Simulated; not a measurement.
# SnTmAu, r2SCAN: a self-consistent calculation at fixed positions

Program: an electronic-structure code (development build), plane waves with its own PAW datasets. The cell is a crystal's, with a point defect. It was generated, and needn't be a real material.

## Input

Lengths are in Å, energies in eV and positions fractional. Keys for the starting density, mixing and convergence are left out.

```yaml
crystal:
  lattice:
    - [-0.006099, 3.21732, 3.296624]
    - [3.278409, 0.00609, 3.284435]
    - [3.239622, 3.166344, 0.044876]
  atoms:
    - { symbol: Sn, position: [0.204669, 0.244562, 0.274501] }
    - { symbol: Tm, position: [0.497397, 0.529942, 0.482405] }
    - { symbol: Au, position: [0.975055, 0.033596, 0.994619] }
kpoints:
  mp_grid: { grid: [5, 5, 5], shift: [0.0, 0.5, 0.5] }
magnetization:
  spin_polarized: false
scf:
  occupations: { method: fermi_dirac, width: 0.142 }
  lower_state_search: standard
hamiltonian:
  pseudopotentials: { kind: paw }
  xc: r2scan
basis:
  ecutwfc: 500
```

## Result

- Free energy: -32125.0736 eV per cell, -10708.3579 eV per atom (its zero depends on the PAW datasets)
- Energy extrapolated to zero smearing: -32124.7822 eV per cell
- Valence electrons: 56
- k-points at the start of the run: 63
- Spin: not polarised

Electrons near each atom are the smooth valence density's integral over a sphere (radii in Å: Sn 1.40, Tm 1.40, Au 1.40). The spheres may overlap, only waves up to 11 Å⁻¹ are summed, and the values aren't ionic charges.

| Atom | Electrons |
|---|---|
| Sn 1 | 12.67 |
| Tm 2 | 20.98 |
| Au 3 | 17.98 |

Long-wave Fourier components of the smooth valence density, as its integral over the cell times exp(-iG·r), in electrons:

| h k l | d, Å | Re | Im |
|---|---|---|---|
| 1 0 0 | 3.767 | -1.19 | -7.41 |
| 1 1 1 | 3.757 | -5.35 | 10.4 |
| 0 1 0 | 3.747 | -3.43 | -9.26 |
| 0 0 1 | 3.688 | -5.17 | -10.9 |
| 1 1 0 | 3.268 | 20.5 | -6.27 |
| 0 1 1 | 3.262 | 20.1 | -2.45 |
| 1 0 1 | 3.188 | 19.7 | 3.27 |
| 1 2 1 | 2.320 | 27.6 | -4.07 |
| 2 1 1 | 2.303 | 27.4 | 3.27 |
| 1 0 -1 | 2.297 | 27.3 | 2.43 |
| 1 -1 0 | 2.296 | 26.9 | 7.31 |
| 1 1 2 | 2.264 | 27.6 | 0.83 |
| 0 1 -1 | 2.262 | 26.6 | -4.77 |
| 2 2 1 | 1.978 | -2.02 | -2.33 |

This state isn't known to be the ground state.
